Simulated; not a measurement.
# SnMnF6, r2SCAN: a self-consistent calculation at fixed positions

Program: an electronic-structure code (development build), plane waves with its own PAW datasets. The cell matches entry 1537431 of the Crystallography Open Database, at 0.974 times its volume per atom.

## Input

Lengths are in Å, energies in eV and positions fractional. Keys for the starting density, mixing and convergence are left out.

```yaml
crystal:
  lattice:
    - [2.68131425, 1.54805505, 4.67074039]
    - [-2.68131425, 1.54805505, 4.67074039]
    - [0.0, -3.09611009, 4.67074039]
  atoms:
    - { symbol: Sn, position: [0.0, 0.0, 0.0] }
    - { symbol: Mn, position: [0.5, 0.5, 0.5] }
    - { symbol: F, position: [0.421, 0.809, 0.019] }
    - { symbol: F, position: [0.019, 0.421, 0.809] }
    - { symbol: F, position: [0.809, 0.019, 0.421] }
    - { symbol: F, position: [0.579, 0.191, 0.981] }
    - { symbol: F, position: [0.981, 0.579, 0.191] }
    - { symbol: F, position: [0.191, 0.981, 0.579] }
kpoints:
  mp_grid: { grid: [4, 4, 4], shift: [0.5, 0.5, 0.5] }
magnetization:
  spin_polarized: true
scf:
  occupations: { method: fermi_dirac }
hamiltonian:
  pseudopotentials: { kind: paw }
  xc: r2scan
basis:
  ecutwfc: 500
```

## Result

- Free energy: -14804.3345 eV per cell, -1850.5418 eV per atom (its zero depends on the PAW datasets)
- Energy extrapolated to zero smearing: -14804.3345 eV per cell
- Valence electrons: 71
- k-points at the start of the run: 12
- Spin: collinear
- Total spin moment of the cell: about 5.0 μB

Electrons near each atom are the smooth valence density's integral over a sphere (radii in Å: Sn 1.40, Mn 1.40, F 0.96). The spheres may overlap, only waves up to 11 Å⁻¹ are summed, and the values aren't ionic charges. The spin moments are the program's own, from other spheres that don't overlap.

| Atom | Electrons | Spin moment, μB |
|---|---|---|
| Sn 1 | 12.49 | 0.00 |
| Mn 2 | 13.31 | 4.55 |
| F 3 | 6.71 | 0.01 |
| F 4 | 6.71 | 0.01 |
| F 5 | 6.71 | 0.01 |
| F 6 | 6.71 | 0.01 |
| F 7 | 6.71 | 0.01 |
| F 8 | 6.71 | 0.01 |

Long-wave Fourier components of the smooth valence density, as its integral over the cell times exp(-iG·r), in electrons:

| h k l | d, Å | Re | Im |
|---|---|---|---|
| 1 1 1 | 4.671 | -1.56 | 0.00 |
| 0 0 1 | 4.408 | 4.19 | 0.00 |
| 1 0 0 | 4.408 | 4.19 | 0.00 |
| 0 1 0 | 4.408 | 4.19 | 0.00 |
| 1 0 1 | 3.871 | 16.8 | 0.00 |
| 0 1 1 | 3.871 | 16.8 | 0.00 |
| 1 1 0 | 3.871 | 16.8 | 0.00 |
| 1 1 2 | 2.797 | 21.0 | 0.00 |
| 2 1 1 | 2.797 | 21.0 | 0.00 |
| 1 2 1 | 2.797 | 21.0 | 0.00 |
| 0 1 -1 | 2.681 | 3.21 | 0.00 |
| 1 0 -1 | 2.681 | 3.21 | 0.00 |
| 1 -1 0 | 2.681 | 3.21 | 0.00 |
| 1 2 2 | 2.399 | -6.99 | 0.00 |

This state isn't known to be the ground state.
